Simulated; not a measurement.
# F9V2, r2SCAN: a self-consistent calculation at fixed positions

Program: an electronic-structure code (development build), plane waves with its own PAW datasets. The cell is a crystal's, with a point defect. It was generated, and needn't be a real material.

## Input

Lengths are in Å, energies in eV and positions fractional. Keys for the starting density, mixing and convergence are left out.

```yaml
crystal:
  lattice:
    - [2.808923, -0.004949, -4.825826]
    - [-0.009554, 5.395069, -2.5e-05]
    - [2.803945, -0.004995, 4.822362]
  atoms:
    - { symbol: F, position: [0.677588, 0.403802, 0.344896] }
    - { symbol: F, position: [0.844409, 0.921122, 0.65337] }
    - { symbol: F, position: [0.319846, 0.589552, 0.640012] }
    - { symbol: F, position: [0.140151, 0.064032, 0.365509] }
    - { symbol: V, position: [0.005414, 0.986961, 0.024553] }
    - { symbol: V, position: [0.507831, 0.49331, 0.000778] }
    - { symbol: F, position: [0.16546, 0.294039, 0.931044] }
    - { symbol: F, position: [0.327879, 0.798817, 0.0766] }
    - { symbol: F, position: [0.829965, 0.737563, 0.094206] }
    - { symbol: F, position: [0.673246, 0.183328, 0.919671] }
    - { symbol: F, position: [0.952854, 0.704602, 0.434934] }
kpoints:
  mp_grid: { grid: [4, 4, 4], shift: [0.5, 0.5, 0.0] }
magnetization:
  spin_polarized: false
scf:
  occupations: { method: fermi_dirac }
  lower_state_search: "off"
hamiltonian:
  pseudopotentials: { kind: paw }
  xc: r2scan
basis:
  ecutwfc: 500
```

## Result

- Free energy: -13120.8256 eV per cell, -1192.8023 eV per atom (its zero depends on the PAW datasets)
- Energy extrapolated to zero smearing: -13120.7063 eV per cell
- Valence electrons: 89
- k-points at the start of the run: 32
- Spin: not polarised

Electrons near each atom are the smooth valence density's integral over a sphere (radii in Å: F 0.96, V 1.40). The spheres may overlap, only waves up to 11 Å⁻¹ are summed, and the values aren't ionic charges.

| Atom | Electrons |
|---|---|
| F 1 | 6.70 |
| F 2 | 6.66 |
| F 3 | 6.66 |
| F 4 | 6.71 |
| V 5 | 13.54 |
| V 6 | 12.88 |
| F 7 | 6.70 |
| F 8 | 6.71 |
| F 9 | 6.77 |
| F 10 | 6.72 |
| F 11 | 6.61 |

Long-wave Fourier components of the smooth valence density, as its integral over the cell times exp(-iG·r), in electrons:

| h k l | d, Å | Re | Im |
|---|---|---|---|
| 0 1 0 | 5.395 | 1.38 | 7.36 |
| 1 0 0 | 4.854 | 8.52 | 2.40 |
| 0 0 1 | 4.849 | 21.2 | -4.69 |
| 1 0 -1 | 4.824 | -8.81 | 2.84 |
| 1 -1 0 | 3.614 | 24.1 | -5.83 |
| 0 1 -1 | 3.612 | -1.38 | -4.70 |
| 1 1 0 | 3.603 | 23.8 | 7.12 |
| 0 1 1 | 3.601 | 6.48 | -5.45 |
| 1 1 -1 | 3.596 | 24.6 | -2.18 |
| 1 -1 -1 | 3.596 | 28.6 | 7.20 |
| 1 0 1 | 2.806 | -4.13 | -4.39 |
| 2 0 -1 | 2.792 | 11.9 | -0.64 |
| 1 0 -2 | 2.789 | 5.03 | -3.76 |
| 0 2 0 | 2.697 | 3.94 | 1.01 |

This state isn't known to be the ground state.
